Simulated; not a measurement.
# BCe, PBE: a self-consistent calculation at fixed positions

Program: an electronic-structure code (development build), plane waves with its own PAW datasets. The cell is a known structure type with other elements put in, then strained and with its atoms displaced. It was generated, and needn't be a real material.

## Input

Lengths are in Å, energies in eV and positions fractional. Keys for the starting density, mixing and convergence are left out.

```yaml
crystal:
  lattice:
    - [3.745526, 0.050378, 0.135719]
    - [0.050378, 3.517721, -0.138567]
    - [0.135719, -0.138567, 3.608178]
  atoms:
    - { symbol: B, position: [0.912231, 0.031585, 0.082262] }
    - { symbol: Ce, position: [0.511311, 0.49626, 0.438508] }
kpoints:
  mp_grid: { grid: [5, 5, 5], shift: [0.0, 0.0, 0.5] }
magnetization:
  spin_polarized: false
scf:
  occupations: { method: fermi_dirac }
  lower_state_search: "off"
hamiltonian:
  pseudopotentials: { kind: paw }
  xc: pbe
basis:
  ecutwfc: 420
```

## Result

- Free energy: -6730.1517 eV per cell, -3365.0758 eV per atom (its zero depends on the PAW datasets)
- Energy extrapolated to zero smearing: -6730.0631 eV per cell
- Valence electrons: 15
- k-points at the start of the run: 63
- Spin: not polarised

Electrons near each atom are the smooth valence density's integral over a sphere (radii in Å: B 1.15, Ce 1.40). The spheres may overlap, only waves up to 11 Å⁻¹ are summed, and the values aren't ionic charges.

| Atom | Electrons |
|---|---|
| B 1 | 2.36 |
| Ce 2 | 9.34 |

Long-wave Fourier components of the smooth valence density, as its integral over the cell times exp(-iG·r), in electrons:

| h k l | d, Å | Re | Im |
|---|---|---|---|
| 1 0 0 | 3.736 | -4.62 | 1.51 |
| 0 0 1 | 3.592 | -3.91 | -3.22 |
| 0 1 0 | 3.509 | -4.02 | -0.54 |
| 1 0 1 | 2.693 | 4.62 | 1.19 |
| 0 1 -1 | 2.616 | 4.20 | -0.90 |
| 1 1 0 | 2.600 | 4.31 | 0.18 |
| 1 -1 0 | 2.518 | 3.75 | 0.38 |
| 1 0 -1 | 2.497 | 3.14 | -0.62 |
| 0 1 1 | 2.416 | 3.18 | 0.57 |
| 1 -1 1 | 2.175 | -1.60 | -0.48 |
| 1 1 -1 | 2.112 | -1.61 | 1.18 |
| 1 1 1 | 2.100 | -1.41 | -0.74 |
| 1 -1 -1 | 1.965 | -1.39 | 0.97 |
| 2 0 0 | 1.868 | 1.11 | 0.04 |

This state isn't known to be the ground state.
